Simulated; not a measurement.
# Se4HgIn2, r2SCAN: a self-consistent calculation at fixed positions

Program: an electronic-structure code (development build), plane waves with its own PAW datasets. The cell is disordered. It was generated, and needn't be a real material.

## Input

Lengths are in Å, energies in eV and positions fractional. Keys for the starting density, mixing and convergence are left out.

```yaml
crystal:
  lattice:
    - [5.951703, -1.408562, 0.233994]
    - [-0.688785, 5.79406, 0.517619]
    - [-0.12334, 0.382964, 5.928789]
  atoms:
    - { symbol: Se, position: [0.785726, 0.199321, 0.853145] }
    - { symbol: Se, position: [0.388993, 0.097784, 0.232062] }
    - { symbol: Se, position: [0.977124, 0.664207, 0.525461] }
    - { symbol: Se, position: [0.288826, 0.065906, 0.745986] }
    - { symbol: Hg, position: [0.467167, 0.641026, 0.490103] }
    - { symbol: In, position: [0.923229, 0.170997, 0.356598] }
    - { symbol: In, position: [0.661913, 0.634314, 0.990825] }
kpoints:
  mp_grid: { grid: [3, 4, 3], shift: [0.0, 0.0, 0.0] }
magnetization:
  spin_polarized: false
scf:
  occupations: { method: fermi_dirac }
  lower_state_search: "off"
hamiltonian:
  pseudopotentials: { kind: paw }
  xc: r2scan
basis:
  ecutwfc: 500
```

## Result

- Free energy: -46962.7043 eV per cell, -6708.9578 eV per atom (its zero depends on the PAW datasets)
- Energy extrapolated to zero smearing: -46962.6214 eV per cell
- Valence electrons: 110
- k-points at the start of the run: 19
- Spin: not polarised

Electrons near each atom are the smooth valence density's integral over a sphere (radii in Å: Se 1.40, Hg 1.40, In 1.40). The spheres may overlap, only waves up to 11 Å⁻¹ are summed, and the values aren't ionic charges.

| Atom | Electrons |
|---|---|
| Se 1 | 14.77 |
| Se 2 | 14.75 |
| Se 3 | 14.76 |
| Se 4 | 14.67 |
| Hg 5 | 18.48 |
| In 6 | 11.23 |
| In 7 | 11.23 |

Long-wave Fourier components of the smooth valence density, as the integral over the cell of the density times exp(-iG·r), in electrons:

| h k l | d, Å | Re | Im |
|---|---|---|---|
| 0 0 1 | 5.861 | -17.5 | 4.73 |
| 1 0 0 | 5.749 | -10.2 | 3.66 |
| 0 1 0 | 5.436 | 8.67 | -3.18 |
| 1 -1 0 | 4.872 | -0.30 | -8.97 |
| 0 1 1 | 4.361 | 10.3 | -18.8 |
| 1 0 1 | 4.232 | -10.2 | 18.8 |
| 1 0 -1 | 3.987 | -3.55 | 8.19 |
| 1 -1 -1 | 3.940 | -5.14 | -2.16 |
| 0 1 -1 | 3.693 | 10.3 | -18.1 |
| 1 -1 1 | 3.579 | 4.44 | -9.56 |
| 1 1 0 | 3.409 | 0.71 | -21.3 |
| 1 1 1 | 3.142 | -1.52 | 1.60 |
| 2 -1 0 | 3.002 | -35.2 | -6.02 |
| 0 0 2 | 2.930 | 3.87 | 13.5 |

This state isn't known to be the ground state.
